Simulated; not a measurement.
# Nb3Mn3Ge3, r2SCAN: a self-consistent calculation at fixed positions

Program: an electronic-structure code (development build), plane waves with its own PAW datasets. The cell is a known structure type with other elements put in, then strained and with its atoms displaced. It was generated, and needn't be a real material.

## Input

Lengths are in Å, energies in eV and positions fractional. Keys for the starting density, mixing and convergence are left out.

```yaml
crystal:
  lattice:
    - [6.736439, -0.008688, 0.002213]
    - [-3.375744, 5.814562, 0.007468]
    - [0.001226, 0.005483, 3.722324]
  atoms:
    - { symbol: Nb, position: [0.577059, 0.967308, 0.509833] }
    - { symbol: Nb, position: [0.407709, 0.373205, 0.462153] }
    - { symbol: Nb, position: [0.967852, 0.575107, 0.419861] }
    - { symbol: Mn, position: [0.209759, 0.034955, 0.073793] }
    - { symbol: Mn, position: [0.742239, 0.732269, 0.087931] }
    - { symbol: Mn, position: [0.99173, 0.235892, 0.943446] }
    - { symbol: Ge, position: [0.329033, 0.686665, 0.075135] }
    - { symbol: Ge, position: [0.690306, 0.376471, 0.974947] }
    - { symbol: Ge, position: [0.98547, 0.968897, 0.472705] }
kpoints:
  mp_grid: { grid: [3, 3, 5], shift: [0.0, 0.0, 0.0] }
magnetization:
  spin_polarized: false
scf:
  occupations: { method: tetrahedron }
  lower_state_search: "off"
hamiltonian:
  pseudopotentials: { kind: paw }
  xc: r2scan
basis:
  ecutwfc: 500
```

## Result

- Free energy: -38307.9600 eV per cell, -4256.4400 eV per atom (its zero depends on the PAW datasets)
- Valence electrons: 126
- k-points at the start of the run: 23
- Spin: not polarised

Electrons near each atom are the smooth valence density's integral over a sphere (radii in Å: Nb 1.40, Mn 1.40, Ge 1.40). The spheres may overlap, only waves up to 11 Å⁻¹ are summed, and the values aren't ionic charges.

| Atom | Electrons |
|---|---|
| Nb 1 | 11.17 |
| Nb 2 | 11.28 |
| Nb 3 | 11.50 |
| Mn 4 | 15.11 |
| Mn 5 | 15.03 |
| Mn 6 | 14.50 |
| Ge 7 | 13.37 |
| Ge 8 | 13.61 |
| Ge 9 | 14.06 |

Long-wave Fourier components of the smooth valence density, as the integral over the cell of the density times exp(-iG·r), in electrons:

| h k l | d, Å | Re | Im |
|---|---|---|---|
| 1 -1 0 | 5.835 | 13.7 | -4.64 |
| 1 0 0 | 5.821 | 10.2 | 4.18 |
| 0 1 0 | 5.810 | 4.80 | 1.62 |
| 0 0 1 | 3.722 | 17.5 | -18.1 |
| 2 -1 0 | 3.368 | 13.4 | 0.74 |
| 1 -2 0 | 3.362 | 17.9 | 4.97 |
| 1 1 0 | 3.354 | 7.29 | -14.8 |
| 1 -1 -1 | 3.139 | 4.78 | 7.19 |
| 1 0 1 | 3.139 | -4.61 | 0.35 |
| 0 1 1 | 3.139 | 6.83 | -3.13 |
| 1 -1 1 | 3.137 | -8.20 | -5.83 |
| 1 0 -1 | 3.133 | 5.26 | -0.30 |
| 0 1 -1 | 3.130 | -21.7 | -2.89 |
| 2 -2 0 | 2.917 | 3.17 | -16.2 |

This state isn't known to be the ground state. Spin polarisation was switched off, and a magnetic state may lie much lower.
